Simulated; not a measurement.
# CSnRh, PBE: a self-consistent calculation at fixed positions

Program: an electronic-structure code (development build), plane waves with its own PAW datasets. The cell is a known structure type with other elements put in, then strained and with its atoms displaced. It was generated, and needn't be a real material.

## Input

Lengths are in Å, energies in eV and positions fractional. Keys for the starting density, mixing and convergence are left out.

```yaml
crystal:
  lattice:
    - [0.016332, 2.863129, 3.007209]
    - [2.981749, -0.012575, 3.036115]
    - [2.948945, 2.859232, 0.020229]
  atoms:
    - { symbol: C, position: [0.030261, 0.016484, 0.046977] }
    - { symbol: Sn, position: [0.186818, 0.262434, 0.310746] }
    - { symbol: Rh, position: [0.482086, 0.512554, 0.51747] }
kpoints:
  mp_grid: { grid: [5, 5, 5], shift: [0.0, 0.5, 0.5] }
magnetization:
  spin_polarized: false
scf:
  occupations: { method: fermi_dirac, width: 0.1338 }
  lower_state_search: "off"
hamiltonian:
  pseudopotentials: { kind: paw }
  xc: pbe
basis:
  ecutwfc: 420
```

## Result

- Free energy: -12673.1701 eV per cell, -4224.3900 eV per atom (its zero depends on the PAW datasets)
- Energy extrapolated to zero smearing: -12673.1090 eV per cell
- Valence electrons: 35
- k-points at the start of the run: 63
- Spin: not polarised

Electrons near each atom are the smooth valence density's integral over a sphere (radii in Å: C 1.06, Sn 1.40, Rh 1.40). The spheres may overlap, only waves up to 11 Å⁻¹ are summed, and the values aren't ionic charges.

| Atom | Electrons |
|---|---|
| C 1 | 3.28 |
| Sn 2 | 12.56 |
| Rh 3 | 16.37 |

Long-wave Fourier components of the smooth valence density, as its integral over the cell times exp(-iG·r), in electrons:

| h k l | d, Å | Re | Im |
|---|---|---|---|
| 0 1 0 | 3.427 | -9.95 | -8.31 |
| 1 1 1 | 3.407 | -9.07 | 8.43 |
| 1 0 0 | 3.384 | -5.72 | -9.98 |
| 0 0 1 | 3.377 | -12.5 | -7.74 |
| 1 1 0 | 3.011 | 5.19 | -2.86 |
| 0 1 1 | 2.957 | 5.29 | 0.75 |
| 1 0 1 | 2.867 | 4.43 | -1.07 |
| 1 2 1 | 2.127 | 13.8 | -2.71 |
| 1 0 -1 | 2.093 | 12.2 | 5.62 |
| 0 1 -1 | 2.080 | 13.6 | 2.09 |
| 2 1 1 | 2.074 | 13.1 | 1.26 |
| 1 -1 0 | 2.064 | 13.0 | 3.75 |
| 1 1 2 | 2.053 | 12.5 | -4.48 |
| 1 2 0 | 1.815 | -6.08 | 4.35 |

This state isn't known to be the ground state.
